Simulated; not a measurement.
# Au2TmIn, PBE: a self-consistent calculation at fixed positions

Program: an electronic-structure code (development build), plane waves with its own PAW datasets. The cell is disordered. It was generated, and needn't be a real material.

## Input

Lengths are in Å, energies in eV and positions fractional. Keys for the starting density, mixing and convergence are left out.

```yaml
crystal:
  lattice:
    - [4.87377, 0.720088, -0.512658]
    - [0.326468, 4.659635, -1.080259]
    - [0.237563, 0.257458, 3.609357]
  atoms:
    - { symbol: Au, position: [0.880546, 0.208456, 0.538062] }
    - { symbol: Au, position: [0.869301, 0.822549, 0.963365] }
    - { symbol: Tm, position: [0.432971, 0.704794, 0.455661] }
    - { symbol: In, position: [0.26379, 0.199742, 0.047781] }
kpoints:
  mp_grid: { grid: [4, 4, 5], shift: [0.5, 0.0, 0.5] }
magnetization:
  spin_polarized: false
scf:
  occupations: { method: fermi_dirac }
  lower_state_search: "off"
hamiltonian:
  pseudopotentials: { kind: paw }
  xc: pbe
basis:
  ecutwfc: 420
```

## Result

- Free energy: -44808.2521 eV per cell, -11202.0630 eV per atom (its zero depends on the PAW datasets)
- Energy extrapolated to zero smearing: -44808.0562 eV per cell
- Valence electrons: 74
- k-points at the start of the run: 40
- Spin: not polarised

Electrons near each atom are the smooth valence density's integral over a sphere (radii in Å: Au 1.40, Tm 1.40, In 1.40). The spheres may overlap, only waves up to 11 Å⁻¹ are summed, and the values aren't ionic charges.

| Atom | Electrons |
|---|---|
| Au 1 | 18.08 |
| Au 2 | 18.00 |
| Tm 3 | 21.01 |
| In 4 | 11.72 |

Long-wave Fourier components of the smooth valence density, as the integral over the cell of the density times exp(-iG·r), in electrons:

| h k l | d, Å | Re | Im |
|---|---|---|---|
| 1 0 0 | 4.819 | 3.48 | 3.94 |
| 0 1 0 | 4.612 | 8.46 | 7.74 |
| 1 1 0 | 3.797 | 9.45 | -9.96 |
| 0 0 1 | 3.585 | -8.28 | -1.09 |
| 0 1 -1 | 3.059 | 6.37 | -2.53 |
| 1 -1 0 | 3.005 | 10.4 | 19.6 |
| 1 0 1 | 2.886 | 4.74 | 7.48 |
| 1 0 -1 | 2.867 | 19.8 | -8.01 |
| 1 1 -1 | 2.773 | -24.0 | 24.4 |
| 0 1 1 | 2.647 | 9.98 | 1.40 |
| 1 1 1 | 2.467 | -29.7 | 22.9 |
| 1 -1 1 | 2.426 | 21.7 | -26.1 |
| 2 0 0 | 2.409 | 3.15 | 29.7 |
| 2 1 0 | 2.371 | -12.5 | 16.7 |

This state isn't known to be the ground state. Spin polarisation was switched off, and a magnetic state may lie much lower.
